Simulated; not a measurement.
# Ti2S2, r2SCANh: a self-consistent calculation at fixed positions

Program: an electronic-structure code (development build), plane waves with its own PAW datasets. The cell is a known structure type with other elements put in, at an estimated volume. It was generated, and needn't be a real material.

## Input

Lengths are in Å, energies in eV and positions fractional. Keys for the starting density, mixing and convergence are left out.

```yaml
crystal:
  lattice:
    - [3.460822, 0.0, 0.0]
    - [-1.730411, 2.997163, 0.0]
    - [0.0, 0.0, 6.04916]
  atoms:
    - { symbol: Ti, position: [0.0, 0.0, 0.0], spin: 1.0 }
    - { symbol: Ti, position: [0.0, 0.0, 0.5], spin: 1.0 }
    - { symbol: S, position: [0.3333, 0.6667, 0.25] }
    - { symbol: S, position: [0.6666, 0.3333, 0.75] }
kpoints:
  mp_grid: { grid: [6, 6, 3], shift: [0, 0, 0] }
magnetization:
  spin_polarized: true
scf:
  occupations: { method: fermi_dirac }
hamiltonian:
  pseudopotentials: { kind: paw }
  xc: r2scanh
basis:
  ecutwfc: 500
```

## Result

- Free energy: -6825.1655 eV per cell, -1706.2914 eV per atom (its zero depends on the PAW datasets)
- Energy extrapolated to zero smearing: -6825.1376 eV per cell
- Valence electrons: 36
- k-points at the start of the run: 26
- Spin: collinear
- Total spin moment of the cell: about 2.1 μB

Electrons near each atom are the smooth valence density's integral over a sphere (radii in Å: Ti 1.40, S 1.32). The spheres may overlap, only waves up to 11 Å⁻¹ are summed, and the values aren't ionic charges. The spin moments are the program's own, from other spheres that don't overlap.

| Atom | Electrons | Spin moment, μB |
|---|---|---|
| Ti 1 | 11.04 | 0.76 |
| Ti 2 | 11.04 | 0.76 |
| S 3 | 5.65 | 0.00 |
| S 4 | 5.65 | 0.00 |

Long-wave Fourier components of the smooth valence density, as its integral over the cell times exp(-iG·r), in electrons:

| h k l | d, Å | Re | Im |
|---|---|---|---|
| 0 0 2 | 3.025 | 9.20 | 0.00 |
| 0 1 0 | 2.997 | 12.0 | 0.00 |
| 1 0 0 | 2.997 | 12.0 | 0.00 |
| 1 -1 0 | 2.997 | 12.0 | 0.00 |
| 0 1 1 | 2.686 | 3.69 | 0.00 |
| 0 1 -1 | 2.686 | -3.69 | 0.00 |
| 1 0 1 | 2.686 | -3.68 | 0.00 |
| 1 0 -1 | 2.686 | 3.68 | 0.00 |
| 1 -1 1 | 2.686 | 3.68 | 0.00 |
| 1 -1 -1 | 2.686 | -3.68 | 0.00 |
| 0 1 2 | 2.129 | 11.5 | 0.00 |
| 0 1 -2 | 2.129 | 11.5 | 0.00 |
| 1 0 2 | 2.129 | 11.5 | 0.00 |
| 1 0 -2 | 2.129 | 11.5 | 0.00 |

This state isn't known to be the ground state. A hybrid can settle in a wrong state on a partly filled d or f shell, so these values are doubtful.
